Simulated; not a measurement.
# Ru2TbGe2, PBE +U with spin-orbit coupling: a self-consistent calculation at fixed positions

Program: an electronic-structure code (development build), plane waves with its own PAW datasets. The cell is strained, with displaced atoms. It was generated, and needn't be a real material.

## Input

Lengths are in Å, energies in eV and positions fractional. Keys for the starting density, mixing and convergence are left out.

```yaml
crystal:
  lattice:
    - [-0.12321, 4.375854, -0.024011]
    - [4.376844, -0.12321, -0.203876]
    - [2.365397, 2.15442, -4.937473]
  atoms:
    - { symbol: Ru, position: [0.758398, 0.221128, 0.504281] }
    - { symbol: Ru, position: [0.257142, 0.749322, 0.472536] }
    - { symbol: Tb, position: [0.03878, 0.070629, 0.976245] }
    - { symbol: Ge, position: [0.351708, 0.352664, 0.270968] }
    - { symbol: Ge, position: [0.623047, 0.574539, 0.733977] }
kpoints:
  mp_grid: { grid: [5, 5, 4], shift: [0.0, 0.0, 0.0] }
magnetization:
  noncollinear: true
  spin_orbit: true
scf:
  occupations: { method: fermi_dirac, width: 0.0139 }
hamiltonian:
  pseudopotentials: { kind: paw_fr }
  xc: pbe
  hubbard:
    projectors: all-electron-ortho-atomic
    sites: [{ species: Ru, l: d, u: 7.17, j: 0.53 }]
basis:
  ecutwfc: 420
```

## Result

- Free energy: -30291.7027 eV per cell, -6058.3405 eV per atom (its zero depends on the PAW datasets)
- Energy extrapolated to zero smearing: -30291.6869 eV per cell
- Valence electrons: 79
- k-points at the start of the run: 51
- Spin: spinor wavefunctions, with every site's spin moment under 0.01 μB

Electrons near each atom are the smooth valence density's integral over a sphere (radii in Å: Ru 1.40, Tb 1.40, Ge 1.40). The spheres may overlap, only waves up to 11 Å⁻¹ are summed, and the values aren't ionic charges.

| Atom | Electrons |
|---|---|
| Ru 1 | 15.45 |
| Ru 2 | 15.49 |
| Tb 3 | 16.79 |
| Ge 4 | 13.43 |
| Ge 5 | 13.34 |

Eigenvalues of the Hubbard occupation matrices (spin and orbital together):

- Ru 1 4d: 0.57 0.57 0.79 0.79 0.82 0.82 0.85 0.85 0.85 0.85
- Ru 2 4d: 0.60 0.60 0.79 0.79 0.81 0.81 0.83 0.83 0.86 0.86

Long-wave Fourier components of the smooth valence density, as its integral over the cell times exp(-iG·r), in electrons:

| h k l | d, Å | Re | Im |
|---|---|---|---|
| 0 0 1 | 4.807 | -13.9 | 0.41 |
| 0 1 1 | 4.120 | 1.78 | -6.72 |
| 1 0 1 | 4.002 | -3.52 | -2.36 |
| 1 0 0 | 3.956 | -0.96 | -4.52 |
| 0 1 0 | 3.832 | -1.91 | -9.48 |
| 1 -1 0 | 3.177 | 11.0 | 2.40 |
| 1 1 1 | 3.001 | 8.76 | -2.71 |
| 1 -1 -1 | 2.726 | 23.3 | -2.59 |
| 0 1 2 | 2.709 | 24.6 | 1.17 |
| 1 1 2 | 2.638 | 22.0 | -2.01 |
| 1 0 2 | 2.603 | 28.0 | 1.54 |
| 1 -1 1 | 2.581 | 26.6 | 2.26 |
| 1 0 -1 | 2.566 | 25.2 | -2.70 |
| 0 1 -1 | 2.470 | 17.2 | -2.56 |

A later search on this cell and these settings reached a state 1067 meV per atom lower, so the state above isn't the ground state. An open f shell has many self-consistent states, and a run often ends in a higher one.
